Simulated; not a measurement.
# Cr2K2Se2, PBEsol: a self-consistent calculation at fixed positions

Program: an electronic-structure code (development build), plane waves with its own PAW datasets. The cell is a known structure type with other elements put in, then strained and with its atoms displaced. It was generated, and needn't be a real material.

## Input

Lengths are in Å, energies in eV and positions fractional. Keys for the starting density, mixing and convergence are left out.

```yaml
crystal:
  lattice:
    - [2.107391, 3.786667, 0.065729]
    - [-2.438653, 3.977921, -0.097721]
    - [0.342802, -0.038739, 9.326623]
  atoms:
    - { symbol: Cr, position: [0.397617, 0.3584, 0.24636] }
    - { symbol: Cr, position: [0.673131, 0.648574, 0.745622] }
    - { symbol: K, position: [0.995879, 0.012312, 0.024566] }
    - { symbol: K, position: [0.974363, 0.003905, 0.499153] }
    - { symbol: Se, position: [0.266938, 0.392012, 0.738717] }
    - { symbol: Se, position: [0.725673, 0.673191, 0.244017] }
kpoints:
  mp_grid: { grid: [5, 5, 2], shift: [0.5, 0.0, 0.0] }
magnetization:
  spin_polarized: false
scf:
  occupations: { method: fermi_dirac }
  lower_state_search: "off"
hamiltonian:
  pseudopotentials: { kind: paw }
  xc: pbesol
basis:
  ecutwfc: 420
```

## Result

- Free energy: -20575.0220 eV per cell, -3429.1703 eV per atom (its zero depends on the PAW datasets)
- Energy extrapolated to zero smearing: -20574.7152 eV per cell
- Valence electrons: 78
- k-points at the start of the run: 26
- Spin: not polarised

Electrons near each atom are the smooth valence density's integral over a sphere (radii in Å: Cr 1.40, K 1.40, Se 1.40). The spheres may overlap, only waves up to 11 Å⁻¹ are summed, and the values aren't ionic charges.

| Atom | Electrons |
|---|---|
| Cr 1 | 13.05 |
| Cr 2 | 13.15 |
| K 3 | 7.88 |
| K 4 | 7.87 |
| Se 5 | 15.10 |
| Se 6 | 15.04 |

Long-wave Fourier components of the smooth valence density, as its integral over the cell times exp(-iG·r), in electrons:

| h k l | d, Å | Re | Im |
|---|---|---|---|
| 0 0 1 | 9.308 | -0.67 | -1.35 |
| 0 0 2 | 4.654 | -36.6 | -6.08 |
| 0 1 0 | 4.058 | -17.0 | 2.97 |
| 1 1 0 | 3.872 | -9.01 | 4.72 |
| 0 1 -1 | 3.814 | -1.45 | 4.71 |
| 1 0 0 | 3.771 | -4.67 | 4.14 |
| 0 1 1 | 3.633 | 2.21 | -4.17 |
| 1 1 -1 | 3.580 | -2.21 | 1.12 |
| 1 1 1 | 3.570 | 2.62 | -4.24 |
| 1 0 1 | 3.568 | 8.36 | 3.31 |
| 1 0 -1 | 3.426 | -8.27 | -3.03 |
| 0 1 -2 | 3.165 | 36.4 | -4.42 |
| 0 0 3 | 3.103 | 0.68 | -2.22 |
| 1 0 2 | 3.017 | 23.9 | -2.38 |

This state isn't known to be the ground state.
